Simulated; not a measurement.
# Ga3P2, PBE: a self-consistent calculation at fixed positions

Program: an electronic-structure code (development build), plane waves with its own PAW datasets. The cell is a known structure type with other elements put in, then strained and with its atoms displaced. It was generated, and needn't be a real material.

## Input

Lengths are in Å, energies in eV and positions fractional. Keys for the starting density, mixing and convergence are left out.

```yaml
crystal:
  lattice:
    - [2.115137, 3.663236, -0.000809]
    - [-2.103422, 3.656473, 0.001568]
    - [-0.003756, 0.000693, 6.663497]
  atoms:
    - { symbol: Ga, position: [0.978061, 0.999024, 0.013624] }
    - { symbol: P, position: [0.311582, 0.352645, 0.236544] }
    - { symbol: P, position: [0.65383, 0.665242, 0.765237] }
    - { symbol: Ga, position: [0.341245, 0.330875, 0.643307] }
    - { symbol: Ga, position: [0.676479, 0.652553, 0.36338] }
kpoints:
  mp_grid: { grid: [5, 5, 3], shift: [0.0, 0.5, 0.5] }
magnetization:
  spin_polarized: false
scf:
  occupations: { method: fermi_dirac }
  lower_state_search: "off"
hamiltonian:
  pseudopotentials: { kind: paw }
  xc: pbe
basis:
  ecutwfc: 420
```

## Result

- Free energy: -12860.3556 eV per cell, -2572.0711 eV per atom (its zero depends on the PAW datasets)
- Energy extrapolated to zero smearing: -12860.3276 eV per cell
- Valence electrons: 49
- k-points at the start of the run: 38
- Spin: not polarised

Electrons near each atom are the smooth valence density's integral over a sphere (radii in Å: Ga 1.40, P 1.39). The spheres may overlap, only waves up to 11 Å⁻¹ are summed, and the values aren't ionic charges.

| Atom | Electrons |
|---|---|
| Ga 1 | 11.70 |
| P 2 | 4.39 |
| P 3 | 4.39 |
| Ga 4 | 11.92 |
| Ga 5 | 11.93 |

Long-wave Fourier components of the smooth valence density, as its integral over the cell times exp(-iG·r), in electrons:

| h k l | d, Å | Re | Im |
|---|---|---|---|
| 0 0 1 | 6.663 | -2.54 | -0.70 |
| 1 0 0 | 3.660 | -2.38 | 1.64 |
| 1 1 0 | 3.660 | -1.95 | 1.33 |
| 0 1 0 | 3.650 | -3.44 | -0.32 |
| 0 0 2 | 3.332 | 1.55 | -1.43 |
| 1 0 -1 | 3.209 | 5.90 | 2.69 |
| 1 1 1 | 3.208 | 5.72 | 0.88 |
| 1 1 -1 | 3.208 | 23.8 | 2.23 |
| 1 0 1 | 3.207 | 24.1 | -1.29 |
| 0 1 1 | 3.203 | 24.3 | 0.04 |
| 0 1 -1 | 3.200 | 6.63 | 0.25 |
| 1 0 -2 | 2.465 | 24.1 | 2.38 |
| 1 1 2 | 2.464 | 24.6 | -0.87 |
| 1 1 -2 | 2.463 | -4.26 | 2.05 |

This state isn't known to be the ground state.
